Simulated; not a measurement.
# Cr2O4H2, LDA: a self-consistent calculation at fixed positions

Program: an electronic-structure code (development build), plane waves with its own PAW datasets. The cell matches entry 1008756 of the Crystallography Open Database, at 1.013 times its volume per atom.

## Input

Lengths are in Å, energies in eV and positions fractional. Keys for the starting density, mixing and convergence are left out.

```yaml
crystal:
  lattice:
    - [4.87910581, 0.0, 0.0]
    - [0.0, 4.31064679, 0.0]
    - [0.0, 0.0, 2.96783814]
  atoms:
    - { symbol: Cr, position: [0.0, 0.262, 0.0] }
    - { symbol: Cr, position: [0.5, 0.738, 0.5] }
    - { symbol: O, position: [0.345, 0.509, 0.0] }
    - { symbol: O, position: [0.845, 0.491, 0.5] }
    - { symbol: O, position: [0.636, 0.015, 0.0] }
    - { symbol: O, position: [0.136, 0.985, 0.5] }
    - { symbol: H, position: [0.473, 0.215, 0.0] }
    - { symbol: H, position: [0.973, 0.785, 0.5] }
kpoints:
  mp_grid: { grid: [4, 4, 6], shift: [0.5, 0.0, 0.0] }
magnetization:
  spin_polarized: false
scf:
  occupations: { method: fermi_dirac }
  lower_state_search: "off"
hamiltonian:
  pseudopotentials: { kind: paw }
  xc: lda
basis:
  ecutwfc: 420
```

## Result

- Free energy: -8899.1046 eV per cell, -1112.3881 eV per atom (its zero depends on the PAW datasets)
- Energy extrapolated to zero smearing: -8898.9574 eV per cell
- Valence electrons: 54
- k-points at the start of the run: 24
- Spin: not polarised

Electrons near each atom are the smooth valence density's integral over a sphere (radii in Å: Cr 1.40, O 0.95, H 0.66). The spheres may overlap, only waves up to 11 Å⁻¹ are summed, and the values aren't ionic charges.

| Atom | Electrons |
|---|---|
| Cr 1 | 14.15 |
| Cr 2 | 14.15 |
| O 3 | 5.72 |
| O 4 | 5.72 |
| O 5 | 5.75 |
| O 6 | 5.75 |
| H 7 | 0.73 |
| H 8 | 0.73 |

Long-wave Fourier components of the smooth valence density, as the integral over the cell of the density times exp(-iG·r), in electrons:

| h k l | d, Å | Re | Im |
|---|---|---|---|
| 0 1 0 | 4.311 | -1.42 | 0.00 |
| 1 1 0 | 3.231 | 0.94 | -18.0 |
| 1 -1 0 | 3.231 | -0.94 | 18.0 |
| 1 0 1 | 2.536 | 6.17 | -0.72 |
| 1 0 -1 | 2.536 | 6.17 | -0.72 |
| 0 1 1 | 2.445 | 0.00 | -17.1 |
| 0 1 -1 | 2.445 | 0.00 | -17.1 |
| 2 0 0 | 2.440 | 12.9 | -0.25 |
| 1 1 1 | 2.186 | -1.88 | 10.5 |
| 1 1 -1 | 2.186 | -1.88 | 10.5 |
| 1 -1 1 | 2.186 | -1.88 | 10.5 |
| 1 -1 -1 | 2.186 | -1.88 | 10.5 |
| 0 2 0 | 2.155 | -1.64 | 0.00 |
| 2 1 0 | 2.123 | 0.56 | -12.4 |

This state isn't known to be the ground state. Spin polarisation was switched off, and a magnetic state may lie much lower.
